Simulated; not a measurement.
# Ba2Cd2Sb2F2, PBE: a self-consistent calculation at fixed positions

Program: an electronic-structure code (development build), plane waves with its own PAW datasets. The cell is strained, with displaced atoms. It was generated, and needn't be a real material.

## Input

Lengths are in Å, energies in eV and positions fractional. Keys for the starting density, mixing and convergence are left out.

```yaml
crystal:
  lattice:
    - [4.538973, 0.014317, 0.002244]
    - [0.014317, 4.552922, -0.001622]
    - [0.004774, -0.00345, 9.685944]
  atoms:
    - { symbol: Ba, position: [0.275151, 0.240558, 0.373226] }
    - { symbol: Ba, position: [0.749829, 0.771236, 0.640177] }
    - { symbol: Cd, position: [0.263696, 0.752778, 0.991078] }
    - { symbol: Cd, position: [0.749024, 0.214928, 0.025567] }
    - { symbol: Sb, position: [0.21273, 0.271503, 0.819587] }
    - { symbol: Sb, position: [0.758421, 0.759492, 0.183] }
    - { symbol: F, position: [0.297634, 0.765616, 0.489098] }
    - { symbol: F, position: [0.765737, 0.205025, 0.491854] }
kpoints:
  mp_grid: { grid: [4, 4, 2], shift: [0.5, 0.5, 0.5] }
magnetization:
  spin_polarized: false
scf:
  occupations: { method: fermi_dirac, width: 0.0108 }
  lower_state_search: "off"
hamiltonian:
  pseudopotentials: { kind: paw }
  xc: pbe
basis:
  ecutwfc: 420
```

## Result

- Free energy: -43001.9916 eV per cell, -5375.2489 eV per atom (its zero depends on the PAW datasets)
- Energy extrapolated to zero smearing: -43001.9916 eV per cell
- Valence electrons: 104
- k-points at the start of the run: 16
- Spin: not polarised

Electrons near each atom are the smooth valence density's integral over a sphere (radii in Å: Ba 1.40, Cd 1.40, Sb 1.40, F 0.96). The spheres may overlap, only waves up to 11 Å⁻¹ are summed, and the values aren't ionic charges.

| Atom | Electrons |
|---|---|
| Ba 1 | 7.41 |
| Ba 2 | 7.38 |
| Cd 3 | 18.78 |
| Cd 4 | 18.83 |
| Sb 5 | 13.22 |
| Sb 6 | 13.27 |
| F 7 | 6.72 |
| F 8 | 6.73 |

Long-wave Fourier components of the smooth valence density, as its integral over the cell times exp(-iG·r), in electrons:

| h k l | d, Å | Re | Im |
|---|---|---|---|
| 0 0 1 | 9.686 | 24.3 | -2.40 |
| 0 0 2 | 4.843 | 28.4 | -1.49 |
| 0 1 0 | 4.553 | 6.59 | 0.64 |
| 1 0 0 | 4.539 | -0.40 | 0.67 |
| 0 1 -1 | 4.122 | -8.69 | 2.92 |
| 0 1 1 | 4.119 | 9.28 | -1.73 |
| 1 0 1 | 4.112 | 17.0 | 2.33 |
| 1 0 -1 | 4.109 | -13.7 | -2.57 |
| 0 1 -2 | 3.318 | -10.6 | 2.64 |
| 0 1 2 | 3.316 | 22.0 | -2.22 |
| 1 0 2 | 3.313 | 24.5 | -1.02 |
| 1 0 -2 | 3.310 | -32.8 | -1.82 |
| 0 0 3 | 3.229 | 3.27 | -6.61 |
| 1 1 0 | 3.225 | 12.2 | 1.56 |

This state isn't known to be the ground state.
